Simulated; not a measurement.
# NZnNd, PBE: a self-consistent calculation at fixed positions

Program: an electronic-structure code (development build), plane waves with its own PAW datasets. The cell is a known structure type with other elements put in, then strained and with its atoms displaced. It was generated, and needn't be a real material.

## Input

Lengths are in Å, energies in eV and positions fractional. Keys for the starting density, mixing and convergence are left out.

```yaml
crystal:
  lattice:
    - [-0.046551, 2.720619, 2.714603]
    - [2.901371, -0.08837, 2.756423]
    - [2.829816, 2.690883, -0.016815]
  atoms:
    - { symbol: "N", position: [0.993172, 0.947366, 0.080597] }
    - { symbol: Zn, position: [0.780856, 0.767887, 0.797435] }
    - { symbol: Nd, position: [0.21793, 0.234529, 0.268454] }
kpoints:
  mp_grid: { grid: [6, 5, 6], shift: [0.5, 0.5, 0.5] }
magnetization:
  spin_polarized: false
scf:
  occupations: { method: fermi_dirac }
  lower_state_search: "off"
hamiltonian:
  pseudopotentials: { kind: paw }
  xc: pbe
basis:
  ecutwfc: 420
```

## Result

- Free energy: -11032.4136 eV per cell, -3677.4712 eV per atom (its zero depends on the PAW datasets)
- Energy extrapolated to zero smearing: -11032.2176 eV per cell
- Valence electrons: 31
- k-points at the start of the run: 90
- Spin: not polarised

Electrons near each atom are the smooth valence density's integral over a sphere (radii in Å: N 1.02, Zn 1.40, Nd 1.40). The spheres may overlap, only waves up to 11 Å⁻¹ are summed, and the values aren't ionic charges.

| Atom | Electrons |
|---|---|
| N 1 | 4.80 |
| Zn 2 | 11.66 |
| Nd 3 | 11.95 |

Long-wave Fourier components of the smooth valence density, as its integral over the cell times exp(-iG·r), in electrons:

| h k l | d, Å | Re | Im |
|---|---|---|---|
| 0 1 0 | 3.301 | 5.13 | 2.63 |
| 1 0 0 | 3.234 | 6.74 | 1.67 |
| 0 0 1 | 3.193 | 4.85 | -0.48 |
| 1 1 1 | 3.165 | -2.76 | -0.77 |
| 0 1 1 | 2.887 | -10.5 | 2.82 |
| 1 0 1 | 2.748 | -9.95 | 1.86 |
| 1 1 0 | 2.743 | -10.2 | 1.87 |
| 1 -1 0 | 2.033 | 11.6 | -0.80 |
| 1 2 1 | 1.997 | 9.72 | -2.93 |
| 1 0 -1 | 1.981 | 10.9 | 2.67 |
| 0 1 -1 | 1.962 | 10.3 | 3.26 |
| 1 1 2 | 1.950 | 8.33 | -5.89 |
| 2 1 1 | 1.921 | 8.73 | -3.54 |
| 0 2 1 | 1.753 | -1.50 | -2.62 |

This state isn't known to be the ground state.
